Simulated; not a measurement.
# Li2P2H4O4, r2SCAN: a self-consistent calculation at fixed positions

Program: an electronic-structure code (development build), plane waves with its own PAW datasets. The cell is strained, with displaced atoms. It was generated, and needn't be a real material.

## Input

Lengths are in Å, energies in eV and positions fractional. Keys for the starting density, mixing and convergence are left out.

```yaml
crystal:
  lattice:
    - [-0.135005, 5.375255, -0.04779]
    - [4.707734, -2.806545, 0.115833]
    - [1.91146, 0.003801, -6.312645]
  atoms:
    - { symbol: Li, position: [0.271083, 0.011255, 0.984447] }
    - { symbol: Li, position: [0.741427, 0.984008, 0.010115] }
    - { symbol: P, position: [0.795652, 0.629324, 0.712512] }
    - { symbol: P, position: [0.185483, 0.370122, 0.281645] }
    - { symbol: H, position: [0.651519, 0.687881, 0.584637] }
    - { symbol: H, position: [0.967504, 0.289321, 0.414281] }
    - { symbol: H, position: [0.336255, 0.302831, 0.411136] }
    - { symbol: H, position: [0.031501, 0.704878, 0.572375] }
    - { symbol: O, position: [0.925878, 0.847898, 0.846605] }
    - { symbol: O, position: [0.091612, 0.182355, 0.122419] }
    - { symbol: O, position: [0.626564, 0.270597, 0.846718] }
    - { symbol: O, position: [0.354622, 0.710314, 0.13286] }
kpoints:
  mp_grid: { grid: [4, 4, 3], shift: [0.5, 0.5, 0.5] }
magnetization:
  spin_polarized: false
scf:
  occupations: { method: fermi_dirac }
  lower_state_search: "off"
hamiltonian:
  pseudopotentials: { kind: paw }
  xc: r2scan
basis:
  ecutwfc: 500
```

## Result

- Free energy: -4271.9152 eV per cell, -355.9929 eV per atom (its zero depends on the PAW datasets)
- Energy extrapolated to zero smearing: -4271.9152 eV per cell
- Valence electrons: 44
- k-points at the start of the run: 24
- Spin: not polarised

Electrons near each atom are the smooth valence density's integral over a sphere (radii in Å: Li 1.40, P 1.39, H 0.66, O 0.95). The spheres may overlap, only waves up to 11 Å⁻¹ are summed, and the values aren't ionic charges.

| Atom | Electrons |
|---|---|
| Li 1 | 4.05 |
| Li 2 | 3.84 |
| P 3 | 7.27 |
| P 4 | 7.42 |
| H 5 | 0.92 |
| H 6 | 0.90 |
| H 7 | 0.87 |
| H 8 | 0.81 |
| O 9 | 5.92 |
| O 10 | 5.91 |
| O 11 | 5.78 |
| O 12 | 5.82 |

Long-wave Fourier components of the smooth valence density, as its integral over the cell times exp(-iG·r), in electrons:

| h k l | d, Å | Re | Im |
|---|---|---|---|
| 0 0 1 | 6.349 | 15.0 | 1.17 |
| 1 -1 0 | 4.714 | 6.27 | 0.55 |
| 1 0 0 | 4.496 | 4.61 | -0.86 |
| 0 1 0 | 4.463 | 2.90 | -0.62 |
| 0 1 1 | 4.230 | 4.02 | 0.87 |
| 1 -1 -1 | 4.042 | -15.3 | 0.47 |
| 1 0 1 | 3.961 | -14.7 | -1.64 |
| 1 -1 1 | 3.571 | 15.1 | 1.68 |
| 1 0 -1 | 3.434 | 13.6 | -1.16 |
| 0 1 -1 | 3.259 | 9.95 | -1.83 |
| 0 0 2 | 3.174 | -1.58 | -0.52 |
| 0 1 2 | 2.999 | 8.90 | 1.27 |
| 1 -1 -2 | 2.806 | -10.4 | 1.52 |
| 1 0 2 | 2.799 | -8.56 | -1.55 |

This state isn't known to be the ground state.
